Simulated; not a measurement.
# GeLiAl, a composed functional: a self-consistent calculation at fixed positions

Program: an electronic-structure code (development build), plane waves with its own PAW datasets. The cell matches entry 2014790 of the Crystallography Open Database, at 1.039 times its volume per atom.

## Input

Lengths are in Å, energies in eV and positions fractional. Keys for the starting density, mixing and convergence are left out.

```yaml
crystal:
  lattice:
    - [0.0, 3.027731, 3.027731]
    - [3.027731, 0.0, 3.027731]
    - [3.027731, 3.027731, 0.0]
  atoms:
    - { symbol: Ge, position: [0.5, 0.5, 0.5] }
    - { symbol: Li, position: [0.75, 0.75, 0.75] }
    - { symbol: Al, position: [0.25, 0.25, 0.25] }
kpoints:
  mp_grid: { grid: [3, 3, 3], shift: [0, 0, 0] }
magnetization:
  spin_polarized: false
scf:
  occupations: { method: methfessel_paxton, width: 0.1177 }
hamiltonian:
  pseudopotentials: { kind: paw }
  xc: { preset: r2scan0, exx: 0.184 }
basis:
  ecutwfc: 500
```

## Result

The hybrid ran on the mesh above. Its free energy and density were then corrected to a 5×5×5 mesh, by adding the change that an r2SCAN run showed between the two meshes.

- Free energy: -5048.6298 eV per cell, -1682.8766 eV per atom (its zero depends on the PAW datasets)
- Valence electrons: 20
- k-points at the start of the run: 4
- Spin: not polarised

Electrons near each atom are the smooth valence density's integral over a sphere (radii in Å: Ge 1.40, Li 1.40, Al 1.40). The spheres may overlap, only waves up to 11 Å⁻¹ are summed, and the values aren't ionic charges.

| Atom | Electrons |
|---|---|
| Ge 1 | 13.16 |
| Li 2 | 2.85 |
| Al 3 | 2.02 |

Long-wave Fourier components of the smooth valence density, as its integral over the cell times exp(-iG·r), in electrons:

| h k l | d, Å | Re | Im |
|---|---|---|---|
| 0 1 0 | 3.496 | -10.6 | 1.18 |
| 1 0 0 | 3.496 | -10.6 | 1.18 |
| 1 1 1 | 3.496 | -10.6 | -1.18 |
| 0 0 1 | 3.496 | -10.6 | 1.18 |
| 0 1 1 | 3.028 | 7.47 | 0.00 |
| 1 0 1 | 3.028 | 7.47 | 0.00 |
| 1 1 0 | 3.028 | 7.47 | 0.00 |
| 0 1 -1 | 2.141 | 9.09 | 0.00 |
| 1 0 -1 | 2.141 | 9.09 | 0.00 |
| 1 1 2 | 2.141 | 9.09 | 0.00 |
| 1 2 1 | 2.141 | 9.09 | 0.00 |
| 1 -1 0 | 2.141 | 9.09 | 0.00 |
| 2 1 1 | 2.141 | 9.09 | 0.00 |
| 0 1 2 | 1.826 | -6.64 | -1.60 |

This state isn't known to be the ground state.
